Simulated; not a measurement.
# Rh6B2Lu2, r2SCAN: a self-consistent calculation at fixed positions

Program: an electronic-structure code (development build), plane waves with its own PAW datasets. The cell is strained, with displaced atoms. It was generated, and needn't be a real material.

## Input

Lengths are in Å, energies in eV and positions fractional. Keys for the starting density, mixing and convergence are left out.

```yaml
crystal:
  lattice:
    - [8.317847, -0.065085, 0.049958]
    - [-0.032542, 4.11266, -0.009437]
    - [0.024979, -0.009437, 4.108968]
  atoms:
    - { symbol: Rh, position: [0.999552, 0.509002, 0.511273] }
    - { symbol: Rh, position: [0.496118, 0.489666, 0.495242] }
    - { symbol: Rh, position: [0.250238, 0.997937, 0.50175] }
    - { symbol: Rh, position: [0.758009, 0.993762, 0.492281] }
    - { symbol: Rh, position: [0.246344, 0.506599, 0.9773] }
    - { symbol: Rh, position: [0.746962, 0.50892, 0.992207] }
    - { symbol: B, position: [0.257042, 0.523927, 0.512097] }
    - { symbol: B, position: [0.755729, 0.4952, 0.514825] }
    - { symbol: Lu, position: [0.008473, 0.984788, 0.003869] }
    - { symbol: Lu, position: [0.506821, 0.002807, 0.010195] }
kpoints:
  mp_grid: { grid: [2, 5, 5], shift: [0.5, 0.0, 0.0] }
magnetization:
  spin_polarized: false
scf:
  occupations: { method: fermi_dirac }
  lower_state_search: "off"
hamiltonian:
  pseudopotentials: { kind: paw }
  xc: r2scan
basis:
  ecutwfc: 500
```

## Result

- Free energy: -68300.3055 eV per cell, -6830.0306 eV per atom (its zero depends on the PAW datasets)
- Energy extrapolated to zero smearing: -68300.2026 eV per cell
- Valence electrons: 158
- k-points at the start of the run: 25
- Spin: not polarised

Electrons near each atom are the smooth valence density's integral over a sphere (radii in Å: Rh 1.40, B 1.15, Lu 1.40). The spheres may overlap, only waves up to 11 Å⁻¹ are summed, and the values aren't ionic charges.

| Atom | Electrons |
|---|---|
| Rh 1 | 16.59 |
| Rh 2 | 16.58 |
| Rh 3 | 16.63 |
| Rh 4 | 16.59 |
| Rh 5 | 16.65 |
| Rh 6 | 16.61 |
| B 7 | 3.73 |
| B 8 | 3.59 |
| Lu 9 | 23.02 |
| Lu 10 | 22.98 |

Long-wave Fourier components of the smooth valence density, as its integral over the cell times exp(-iG·r), in electrons:

| h k l | d, Å | Re | Im |
|---|---|---|---|
| 1 0 0 | 8.317 | 0.82 | -0.60 |
| 2 0 0 | 4.158 | 9.67 | -2.56 |
| 0 1 0 | 4.112 | 9.78 | 3.68 |
| 0 0 1 | 4.109 | 9.65 | 1.16 |
| 1 -1 0 | 3.709 | 0.57 | -3.66 |
| 1 0 1 | 3.701 | 1.41 | 2.25 |
| 1 0 -1 | 3.666 | -2.38 | -1.80 |
| 1 1 0 | 3.663 | 0.40 | 3.73 |
| 2 -1 0 | 2.947 | 15.1 | -1.57 |
| 2 0 1 | 2.940 | 15.3 | -9.03 |
| 0 1 -1 | 2.913 | 15.5 | 6.29 |
| 2 0 -1 | 2.905 | 15.3 | -3.07 |
| 2 1 0 | 2.901 | 15.3 | -2.60 |
| 0 1 1 | 2.900 | 15.2 | -2.87 |

This state isn't known to be the ground state.
